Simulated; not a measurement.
# Si2Li4Ni4, RPBE: a self-consistent calculation at fixed positions

Program: an electronic-structure code (development build), plane waves with its own PAW datasets. The cell is a known structure type with other elements put in, at an estimated volume. It was generated, and needn't be a real material.

## Input

Lengths are in Å, energies in eV and positions fractional. Keys for the starting density, mixing and convergence are left out.

```yaml
crystal:
  lattice:
    - [4.09336211, 2.46923443, 0.0]
    - [4.09336211, -2.46923443, 0.0]
    - [1.09749732, 0.0, -6.09231757]
  atoms:
    - { symbol: Si, position: [0.5665, 0.4335, 0.75] }
    - { symbol: Si, position: [0.4335, 0.5665, 0.25] }
    - { symbol: Li, position: [0.7246, 0.9826, 0.1404] }
    - { symbol: Li, position: [0.0174, 0.2754, 0.3596] }
    - { symbol: Li, position: [0.2754, 0.0174, 0.8596] }
    - { symbol: Li, position: [0.9826, 0.7246, 0.6404] }
    - { symbol: Ni, position: [0.77281, 0.49057, 0.99005] }
    - { symbol: Ni, position: [0.50943, 0.22719, 0.50995] }
    - { symbol: Ni, position: [0.22719, 0.50943, 0.00995] }
    - { symbol: Ni, position: [0.49057, 0.77281, 0.49005] }
kpoints:
  mp_grid: { grid: [4, 4, 3], shift: [0.5, 0.5, 0.0] }
magnetization:
  spin_polarized: false
scf:
  occupations: { method: fermi_dirac }
  lower_state_search: "off"
hamiltonian:
  pseudopotentials: { kind: paw }
  xc: rpbe
basis:
  ecutwfc: 420
```

## Result

- Free energy: -25478.3028 eV per cell, -2547.8303 eV per atom (its zero depends on the PAW datasets)
- Energy extrapolated to zero smearing: -25478.2378 eV per cell
- Valence electrons: 92
- k-points at the start of the run: 16
- Spin: not polarised

Electrons near each atom are the smooth valence density's integral over a sphere (radii in Å: Si 1.40, Li 1.40, Ni 1.38). The spheres may overlap, only waves up to 11 Å⁻¹ are summed, and the values aren't ionic charges.

| Atom | Electrons |
|---|---|
| Si 1 | 4.80 |
| Si 2 | 4.80 |
| Li 3 | 3.04 |
| Li 4 | 3.04 |
| Li 5 | 3.04 |
| Li 6 | 3.04 |
| Ni 7 | 18.31 |
| Ni 8 | 18.31 |
| Ni 9 | 18.31 |
| Ni 10 | 18.31 |

Long-wave Fourier components of the smooth valence density, as its integral over the cell times exp(-iG·r), in electrons:

| h k l | d, Å | Re | Im |
|---|---|---|---|
| 0 1 0 | 4.210 | -26.7 | 0.00 |
| 1 0 0 | 4.210 | -26.7 | 0.00 |
| 1 1 0 | 4.029 | -3.44 | 0.00 |
| 0 1 1 | 3.624 | -30.2 | 0.00 |
| 1 0 1 | 3.624 | 30.2 | 0.00 |
| 0 1 -1 | 3.323 | -29.9 | 0.00 |
| 1 0 -1 | 3.323 | 29.9 | 0.00 |
| 0 0 2 | 3.046 | 50.7 | 0.00 |
| 1 1 2 | 2.668 | 7.86 | 0.00 |
| 0 1 2 | 2.584 | -20.0 | 0.00 |
| 1 0 2 | 2.584 | -20.0 | 0.00 |
| 1 -1 0 | 2.469 | -9.29 | 0.00 |
| 0 1 -2 | 2.366 | -20.8 | 0.00 |
| 1 0 -2 | 2.366 | -20.8 | 0.00 |

This state isn't known to be the ground state.
